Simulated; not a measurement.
# GeRh, r2SCAN with spin-orbit coupling: a self-consistent calculation at fixed positions

Program: an electronic-structure code (development build), plane waves with its own PAW datasets. The cell is a known structure type with other elements put in, at an estimated volume. It was generated, and needn't be a real material.

## Input

Lengths are in Å, energies in eV and positions fractional. Keys for the starting density, mixing and convergence are left out.

```yaml
crystal:
  lattice:
    - [2.965065, 0.0, 0.0]
    - [0.0, 2.965065, 0.0]
    - [0.0, 0.0, 2.965065]
  atoms:
    - { symbol: Ge, position: [0.5, 0.5, 0.5] }
    - { symbol: Rh, position: [0.0, 0.0, 0.0] }
kpoints:
  mp_grid: { grid: [6, 6, 6], shift: [0.5, 0.5, 0.5] }
magnetization:
  noncollinear: true
  spin_orbit: true
scf:
  occupations: { method: fermi_dirac }
hamiltonian:
  pseudopotentials: { kind: paw_fr }
  xc: r2scan
basis:
  ecutwfc: 500
```

## Result

- Free energy: -10709.0013 eV per cell, -5354.5006 eV per atom (its zero depends on the PAW datasets)
- Energy extrapolated to zero smearing: -10708.9794 eV per cell
- Valence electrons: 31
- k-points at the start of the run: 10
- Spin: spinor wavefunctions, with every site's spin moment under 0.01 μB

Electrons near each atom are the smooth valence density's integral over a sphere (radii in Å: Ge 1.40, Rh 1.40). The spheres may overlap, only waves up to 11 Å⁻¹ are summed, and the values aren't ionic charges.

| Atom | Electrons |
|---|---|
| Ge 1 | 13.42 |
| Rh 2 | 16.87 |

Long-wave Fourier components of the smooth valence density, as its integral over the cell times exp(-iG·r), in electrons:

| h k l | d, Å | Re | Im |
|---|---|---|---|
| 0 0 1 | 2.965 | 1.07 | 0.00 |
| 0 1 0 | 2.965 | 1.07 | 0.00 |
| 1 0 0 | 2.965 | 1.07 | 0.00 |
| 0 1 1 | 2.097 | 14.7 | 0.00 |
| 0 1 -1 | 2.097 | 14.7 | 0.00 |
| 1 0 1 | 2.097 | 14.7 | 0.00 |
| 1 0 -1 | 2.097 | 14.7 | 0.00 |
| 1 1 0 | 2.097 | 14.7 | 0.00 |
| 1 -1 0 | 2.097 | 14.7 | 0.00 |
| 1 1 1 | 1.712 | -1.31 | 0.00 |
| 1 1 -1 | 1.712 | -1.31 | 0.00 |
| 1 -1 1 | 1.712 | -1.31 | 0.00 |
| 1 -1 -1 | 1.712 | -1.31 | 0.00 |
| 0 0 2 | 1.482 | 9.22 | 0.00 |

This state isn't known to be the ground state.
